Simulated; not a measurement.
# O2, PBE: a self-consistent calculation at fixed positions

Program: an electronic-structure code (development build), plane waves with its own PAW datasets. The system is an isolated atom, molecule or cluster in a periodic box.

## Input

Lengths are in Å, energies in eV and positions fractional. Keys for the starting density, mixing and convergence are left out.

```yaml
crystal:
  lattice:
    - [7.76815, 0.0, 0.0]
    - [0.0, 6.535773, 0.0]
    - [0.0, 0.0, 8.423281]
  atoms:
    - { symbol: O, position: [0.508483, 0.725117, 0.162608] }
    - { symbol: O, position: [0.719176, 0.703211, 0.06652] }
kpoints:
  mp_grid: { grid: [1, 1, 1], shift: [0.0, 0.0, 0.0] }
magnetization:
  spin_polarized: false
scf:
  occupations: { method: fermi_dirac }
  lower_state_search: "off"
hamiltonian:
  pseudopotentials: { kind: paw }
  xc: pbe
basis:
  ecutwfc: 420
```

## Result

- Free energy: -1124.9495 eV per cell, -562.4748 eV per atom (its zero depends on the PAW datasets)
- Energy extrapolated to zero smearing: -1124.8109 eV per cell
- Valence electrons: 12
- k-points at the start of the run: 1
- Spin: not polarised

Electrons near each atom are the smooth valence density's integral over a sphere (radii in Å: O 0.95). The spheres may overlap, only waves up to 11 Å⁻¹ are summed, and the values aren't ionic charges.

| Atom | Electrons |
|---|---|
| O 1 | 5.05 |
| O 2 | 5.05 |

Long-wave Fourier components of the smooth valence density, as its integral over the cell times exp(-iG·r), in electrons:

| h k l | d, Å | Re | Im |
|---|---|---|---|
| 0 0 1 | 8.423 | 8.19 | -7.18 |
| 1 0 0 | 7.768 | -6.77 | 5.88 |
| 0 1 0 | 6.536 | -2.46 | 10.7 |
| 1 0 1 | 5.710 | -1.36 | 9.99 |
| 1 0 -1 | 5.710 | -6.22 | -0.03 |
| 0 1 1 | 5.164 | 4.66 | 8.63 |
| 0 1 -1 | 5.164 | -8.29 | 5.99 |
| 1 1 0 | 5.001 | -4.08 | -7.65 |
| 1 -1 0 | 5.001 | 6.31 | 4.60 |
| 1 1 1 | 4.300 | -8.90 | -3.36 |
| 1 1 -1 | 4.300 | 1.43 | -6.11 |
| 1 -1 1 | 4.300 | 9.01 | -0.81 |
| 1 -1 -1 | 4.300 | 1.13 | 5.04 |
| 0 0 2 | 4.212 | 1.06 | -8.07 |

This state isn't known to be the ground state.
